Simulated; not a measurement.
# BrNC7H4, a composed functional: a self-consistent calculation at fixed positions

Program: an electronic-structure code (development build), plane waves with its own PAW datasets. The cell is strained, with displaced atoms. It was generated, and needn't be a real material.

## Input

Lengths are in Å, energies in eV and positions fractional. Keys for the starting density, mixing and convergence are left out.

```yaml
crystal:
  lattice:
    - [4.787791, 4.133169, 0.061024]
    - [4.663885, -3.995197, -0.117166]
    - [0.045471, -0.085779, -4.088698]
  atoms:
    - { symbol: Br, position: [0.105754, 0.104437, 0.006565] }
    - { symbol: "N", position: [0.772846, 0.786727, 0.807189] }
    - { symbol: C, position: [0.281384, 0.287392, 0.208486] }
    - { symbol: C, position: [0.492513, 0.191444, 0.295061] }
    - { symbol: C, position: [0.203091, 0.473756, 0.289599] }
    - { symbol: H, position: [0.53095, 0.034146, 0.234979] }
    - { symbol: H, position: [0.053336, 0.541633, 0.24525] }
    - { symbol: C, position: [0.598121, 0.307185, 0.440376] }
    - { symbol: C, position: [0.330933, 0.617578, 0.453129] }
    - { symbol: H, position: [0.75993, 0.27417, 0.520256] }
    - { symbol: H, position: [0.282073, 0.763189, 0.517146] }
    - { symbol: C, position: [0.525678, 0.534277, 0.525818] }
    - { symbol: C, position: [0.661742, 0.676122, 0.678491] }
kpoints:
  mp_grid: { grid: [3, 3, 5], shift: [0.0, 0.0, 0.0] }
magnetization:
  spin_polarized: false
scf:
  occupations: { method: fermi_dirac }
  lower_state_search: "off"
hamiltonian:
  pseudopotentials: { kind: paw }
  xc: { exchange: { b88: 0.41, rpbe: 0.59 }, correlation: lda }
basis:
  ecutwfc: 420
```

## Result

- Free energy: -5086.3988 eV per cell, -391.2614 eV per atom (its zero depends on the PAW datasets)
- Energy extrapolated to zero smearing: -5086.3988 eV per cell
- Valence electrons: 44
- k-points at the start of the run: 23
- Spin: not polarised

Electrons near each atom are the smooth valence density's integral over a sphere (radii in Å: Br 1.40, N 1.02, C 1.06, H 0.66). The spheres may overlap, only waves up to 11 Å⁻¹ are summed, and the values aren't ionic charges.

| Atom | Electrons |
|---|---|
| Br 1 | 6.25 |
| N 2 | 5.22 |
| C 3 | 4.87 |
| C 4 | 5.18 |
| C 5 | 5.07 |
| H 6 | 1.00 |
| H 7 | 1.03 |
| C 8 | 5.04 |
| C 9 | 4.98 |
| H 10 | 0.94 |
| H 11 | 1.09 |
| C 12 | 4.92 |
| C 13 | 4.82 |

Long-wave Fourier components of the smooth valence density, as its integral over the cell times exp(-iG·r), in electrons:

| h k l | d, Å | Re | Im |
|---|---|---|---|
| 1 0 0 | 6.253 | -7.98 | -3.53 |
| 0 1 0 | 6.067 | -6.22 | -3.26 |
| 1 1 0 | 4.724 | -1.17 | 3.50 |
| 0 0 1 | 4.085 | -6.27 | -5.25 |
| 1 -1 0 | 4.060 | 11.2 | 1.11 |
| 0 1 1 | 3.460 | -2.04 | 0.75 |
| 1 0 -1 | 3.454 | 20.8 | -3.66 |
| 1 0 1 | 3.387 | -0.96 | 0.87 |
| 0 1 -1 | 3.322 | 19.8 | -3.85 |
| 2 0 0 | 3.126 | -3.83 | -5.63 |
| 1 1 1 | 3.118 | -0.25 | -3.30 |
| 1 1 -1 | 3.063 | -14.7 | -3.41 |
| 0 2 0 | 3.034 | -4.85 | -4.99 |
| 2 1 0 | 2.967 | -1.35 | -5.07 |

This state isn't known to be the ground state.
